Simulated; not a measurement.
# Mg4Sb4Gd2, r2SCAN +U: a self-consistent calculation at fixed positions

Program: an electronic-structure code (development build), plane waves with its own PAW datasets. The cell is a known structure type with other elements put in, at an estimated volume. It was generated, and needn't be a real material.

## Input

Lengths are in Å, energies in eV and positions fractional. Keys for the starting density, mixing and convergence are left out.

```yaml
crystal:
  lattice:
    - [4.65149562, 0.0, 7.74919424]
    - [-2.32574781, 4.02831426, 0.0]
    - [4.65149562, 0.0, -7.74919424]
  atoms:
    - { symbol: Mg, position: [0.48095, 0.6667, 0.85235] }
    - { symbol: Mg, position: [0.98095, 0.6667, 0.35235] }
    - { symbol: Mg, position: [0.01905, 0.3333, 0.64765] }
    - { symbol: Mg, position: [0.51905, 0.3333, 0.14765] }
    - { symbol: Sb, position: [0.2952, 0.6667, 0.0381] }
    - { symbol: Sb, position: [0.7952, 0.6667, 0.5381] }
    - { symbol: Sb, position: [0.2048, 0.3333, 0.4619] }
    - { symbol: Sb, position: [0.7048, 0.3333, 0.9619] }
    - { symbol: Gd, position: [0.0, 0.0, 0.0] }
    - { symbol: Gd, position: [0.5, 0.0, 0.5] }
kpoints:
  mp_grid: { grid: [3, 5, 3], shift: [0.0, 0.5, 0.0] }
magnetization:
  spin_polarized: true
scf:
  occupations: { method: fermi_dirac, width: 0.0706 }
hamiltonian:
  pseudopotentials: { kind: paw }
  xc: r2scan
  hubbard:
    projectors: all-electron-ortho-atomic
    sites: [{ species: Gd, l: f, u_eff: 2.7 }]
basis:
  ecutwfc: 500
```

## Result

- Free energy: -52401.6487 eV per cell, -5240.1649 eV per atom (its zero depends on the PAW datasets)
- Energy extrapolated to zero smearing: -52401.6206 eV per cell
- Valence electrons: 136
- k-points at the start of the run: 23
- Spin: collinear
- Total spin moment of the cell: about 15.6 μB

Electrons near each atom are the smooth valence density's integral over a sphere (radii in Å: Mg 1.40, Sb 1.40, Gd 1.40). The spheres may overlap, only waves up to 11 Å⁻¹ are summed, and the values aren't ionic charges. The spin moments are the program's own, from other spheres that don't overlap.

| Atom | Electrons | Spin moment, μB |
|---|---|---|
| Mg 1 | 8.88 | 0.00 |
| Mg 2 | 8.88 | 0.00 |
| Mg 3 | 8.88 | 0.00 |
| Mg 4 | 8.88 | 0.00 |
| Sb 5 | 13.29 | -0.03 |
| Sb 6 | 13.29 | -0.03 |
| Sb 7 | 13.29 | -0.03 |
| Sb 8 | 13.29 | -0.03 |
| Gd 9 | 15.55 | 7.42 |
| Gd 10 | 15.55 | 7.42 |

Long-wave Fourier components of the smooth valence density, as its integral over the cell times exp(-iG·r), in electrons:

| h k l | d, Å | Re | Im |
|---|---|---|---|
| 1 0 -1 | 7.749 | 4.30 | 0.00 |
| 0 1 0 | 4.028 | -12.4 | 0.00 |
| 1 0 1 | 4.028 | -12.4 | 0.00 |
| 1 -1 1 | 4.028 | -12.4 | 0.00 |
| 2 0 -2 | 3.875 | -19.6 | 0.00 |
| 1 1 -1 | 3.574 | 51.3 | 0.00 |
| 1 -1 -1 | 3.574 | 18.6 | 0.00 |
| 0 0 2 | 3.574 | 51.3 | 0.00 |
| 0 1 -2 | 3.574 | 18.6 | 0.00 |
| 2 0 0 | 3.574 | 18.6 | 0.00 |
| 2 -1 0 | 3.574 | 51.3 | 0.00 |
| 2 1 -2 | 2.792 | 57.5 | 0.00 |
| 2 -1 -2 | 2.792 | 15.6 | 0.00 |
| 1 0 -3 | 2.792 | 57.5 | 0.00 |

This state isn't known to be the ground state.
